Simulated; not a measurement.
# Sn8Ru2Li2, r2SCAN: a self-consistent calculation at fixed positions

Program: an electronic-structure code (development build), plane waves with its own PAW datasets. The cell is a crystal's, with a point defect. It was generated, and needn't be a real material.

## Input

Lengths are in Å, energies in eV and positions fractional. Keys for the starting density, mixing and convergence are left out.

```yaml
crystal:
  lattice:
    - [0.291664, 6.828327, 0.304563]
    - [6.557153, 0.291664, 0.062503]
    - [3.371727, 3.30329, -5.461848]
  atoms:
    - { symbol: Sn, position: [0.69599, 0.48713, 0.292718] }
    - { symbol: Sn, position: [0.526864, 0.001155, 0.284114] }
    - { symbol: Sn, position: [0.009035, 0.186098, 0.27368] }
    - { symbol: Ru, position: [0.195677, 0.685782, 0.271431] }
    - { symbol: Sn, position: [0.809301, 0.319623, 0.70236] }
    - { symbol: Sn, position: [0.989282, 0.773116, 0.734709] }
    - { symbol: Sn, position: [0.470274, 0.987716, 0.707949] }
    - { symbol: Sn, position: [0.278062, 0.49011, 0.723319] }
    - { symbol: Sn, position: [0.244383, 0.287126, 0.484768] }
    - { symbol: Ru, position: [0.750365, 0.714284, 0.52057] }
    - { symbol: Li, position: [0.007156, 0.031402, 0.997959] }
    - { symbol: Li, position: [0.502926, 0.523572, 0.002768] }
kpoints:
  mp_grid: { grid: [3, 3, 3], shift: [0.0, 0.5, 0.5] }
magnetization:
  spin_polarized: false
scf:
  occupations: { method: cold, width: 0.01 }
  lower_state_search: "off"
hamiltonian:
  pseudopotentials: { kind: paw }
  xc: r2scan
basis:
  ecutwfc: 500
```

## Result

- Free energy: -60496.1772 eV per cell, -5041.3481 eV per atom (its zero depends on the PAW datasets)
- Energy extrapolated to zero smearing: -60496.1772 eV per cell
- Valence electrons: 150
- k-points at the start of the run: 14
- Spin: not polarised

Electrons near each atom are the smooth valence density's integral over a sphere (radii in Å: Sn 1.40, Ru 1.40, Li 1.40). The spheres may overlap, only waves up to 11 Å⁻¹ are summed, and the values aren't ionic charges.

| Atom | Electrons |
|---|---|
| Sn 1 | 12.33 |
| Sn 2 | 12.26 |
| Sn 3 | 12.29 |
| Ru 4 | 15.03 |
| Sn 5 | 12.49 |
| Sn 6 | 12.31 |
| Sn 7 | 12.32 |
| Sn 8 | 12.40 |
| Sn 9 | 12.72 |
| Ru 10 | 15.29 |
| Li 11 | 2.82 |
| Li 12 | 2.85 |

Long-wave Fourier components of the smooth valence density, as the integral over the cell of the density times exp(-iG·r), in electrons:

| h k l | d, Å | Re | Im |
|---|---|---|---|
| 1 0 0 | 6.056 | 3.73 | -0.63 |
| 0 1 0 | 5.686 | -9.91 | 4.07 |
| 0 0 1 | 5.628 | -39.0 | -1.66 |
| 0 1 1 | 5.622 | 3.17 | -2.76 |
| 1 0 1 | 5.598 | -0.03 | -2.95 |
| 1 1 1 | 4.925 | 7.58 | -5.97 |
| 1 -1 0 | 4.519 | -5.04 | 0.48 |
| 1 1 0 | 3.851 | -11.5 | -0.16 |
| 1 -1 -1 | 3.613 | -13.0 | 0.67 |
| 1 1 2 | 3.577 | -17.7 | -1.98 |
| 1 -1 1 | 3.441 | -4.71 | 1.61 |
| 1 0 -1 | 3.415 | 2.71 | -4.62 |
| 2 0 1 | 3.394 | -5.55 | -0.11 |
| 0 1 -1 | 3.273 | 7.51 | 1.74 |

This state isn't known to be the ground state.
